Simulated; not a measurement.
# O2, PBE: a self-consistent calculation at fixed positions

Program: an electronic-structure code (development build), plane waves with its own PAW datasets. The system is an isolated atom, molecule or cluster in a periodic box.

## Input

Lengths are in Å, energies in eV and positions fractional. Keys for the starting density, mixing and convergence are left out.

```yaml
crystal:
  lattice:
    - [7.103465, 0.0, 0.0]
    - [0.0, 6.831207, 0.0]
    - [0.0, 0.0, 8.70684]
  atoms:
    - { symbol: O, position: [0.851436, 0.843604, 0.912491] }
    - { symbol: O, position: [0.719513, 0.994117, 0.867005] }
kpoints:
  mp_grid: { grid: [1, 1, 1], shift: [0.0, 0.0, 0.0] }
magnetization:
  spin_polarized: false
scf:
  occupations: { method: fermi_dirac }
  lower_state_search: "off"
hamiltonian:
  pseudopotentials: { kind: paw }
  xc: pbe
basis:
  ecutwfc: 420
```

## Result

- Free energy: -1127.9748 eV per cell, -563.9874 eV per atom (its zero depends on the PAW datasets)
- Energy extrapolated to zero smearing: -1127.8362 eV per cell
- Valence electrons: 12
- k-points at the start of the run: 1
- Spin: not polarised

Electrons near each atom are the smooth valence density's integral over a sphere (radii in Å: O 0.95). The spheres may overlap, only waves up to 11 Å⁻¹ are summed, and the values aren't ionic charges.

| Atom | Electrons |
|---|---|
| O 1 | 5.34 |
| O 2 | 5.34 |

Long-wave Fourier components of the smooth valence density, as its integral over the cell times exp(-iG·r), in electrons:

| h k l | d, Å | Re | Im |
|---|---|---|---|
| 0 0 1 | 8.707 | 8.72 | 7.24 |
| 1 0 0 | 7.104 | 2.27 | 10.0 |
| 0 1 0 | 6.831 | 8.66 | 4.84 |
| 1 0 1 | 5.504 | -4.12 | 8.11 |
| 1 0 -1 | 5.504 | 8.18 | 6.28 |
| 0 1 1 | 5.375 | 3.63 | 9.40 |
| 0 1 -1 | 5.375 | 8.56 | -1.58 |
| 1 1 0 | 4.924 | -2.94 | 9.96 |
| 1 -1 0 | 4.924 | 4.40 | 4.89 |
| 0 0 2 | 4.353 | 1.77 | 9.45 |
| 1 1 1 | 4.286 | -8.24 | 5.53 |
| 1 1 -1 | 4.286 | 3.85 | 8.97 |
| 1 -1 1 | 4.286 | 0.20 | 5.12 |
| 1 -1 -1 | 4.286 | 7.26 | 1.06 |

This state isn't known to be the ground state.
